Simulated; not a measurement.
# Eu2O2N2, a composed functional: a self-consistent calculation at fixed positions

Program: an electronic-structure code (development build), plane waves with its own PAW datasets. The cell is a known structure type with other elements put in, at an estimated volume. It was generated, and needn't be a real material.

## Input

Lengths are in Å, energies in eV and positions fractional. Keys for the starting density, mixing and convergence are left out.

```yaml
crystal:
  lattice:
    - [3.589112, 0.0, 0.0]
    - [0.0, 3.589112, 0.0]
    - [0.0, 0.0, 6.589349]
  atoms:
    - { symbol: Eu, position: [0.25, 0.25, 0.15763], spin: 7.0 }
    - { symbol: Eu, position: [0.75, 0.75, 0.84237], spin: 7.0 }
    - { symbol: O, position: [0.75, 0.25, 0.0], spin: 0.0 }
    - { symbol: O, position: [0.25, 0.75, 0.0], spin: 0.0 }
    - { symbol: "N", position: [0.25, 0.25, 0.64087], spin: 0.0 }
    - { symbol: "N", position: [0.75, 0.75, 0.35913], spin: 0.0 }
kpoints:
  mp_grid: { grid: [3, 3, 2], shift: [0, 0, 0] }
magnetization:
  spin_polarized: true
scf:
  occupations: { method: fermi_dirac }
hamiltonian:
  pseudopotentials: { kind: paw }
  xc:
    exchange: hjs_pbesol
    correlation: pbesol
    exx: { coeff: 0.154, omega: 0.251 }
basis:
  ecutwfc: 420
```

## Result

The hybrid ran on the mesh above. Its free energy and density were then corrected to a 5×5×3 mesh, by adding the change that a PBEsol run showed between the two meshes.

- Free energy: -19244.1106 eV per cell, -3207.3518 eV per atom (its zero depends on the PAW datasets)
- Valence electrons: 56
- k-points at the start of the run: 6
- Spin: collinear
- Total spin moment of the cell: about 8.0 μB

Electrons near each atom are the smooth valence density's integral over a sphere (radii in Å: Eu 1.40, O 0.95, N 1.02). The spheres may overlap, only waves up to 11 Å⁻¹ are summed, and the values aren't ionic charges. The spin moments are the program's own, from other spheres that don't overlap.

| Atom | Electrons | Spin moment, μB |
|---|---|---|
| Eu 1 | 15.31 | 5.77 |
| Eu 2 | 15.31 | 5.77 |
| O 3 | 5.98 | -0.10 |
| O 4 | 5.98 | -0.10 |
| N 5 | 4.27 | -1.91 |
| N 6 | 4.27 | -1.91 |

Long-wave Fourier components of the smooth valence density, as its integral over the cell times exp(-iG·r), in electrons:

| h k l | d, Å | Re | Im |
|---|---|---|---|
| 0 0 1 | 6.589 | 21.6 | 0.00 |
| 0 1 1 | 3.152 | -11.5 | 0.00 |
| 0 1 -1 | 3.152 | 11.5 | 0.00 |
| 1 0 1 | 3.152 | -11.5 | 0.00 |
| 1 0 -1 | 3.152 | 11.5 | 0.00 |
| 1 1 0 | 2.538 | -13.6 | 0.00 |
| 1 -1 0 | 2.538 | 13.6 | 0.00 |
| 0 1 2 | 2.427 | -19.3 | 0.00 |
| 0 1 -2 | 2.427 | 19.3 | 0.00 |
| 1 0 2 | 2.427 | -19.3 | 0.00 |
| 1 0 -2 | 2.427 | 19.3 | 0.00 |
| 1 1 1 | 2.368 | 2.51 | 0.00 |
| 1 1 -1 | 2.368 | 2.51 | 0.00 |
| 1 -1 1 | 2.368 | -2.51 | 0.00 |

This state isn't known to be the ground state.
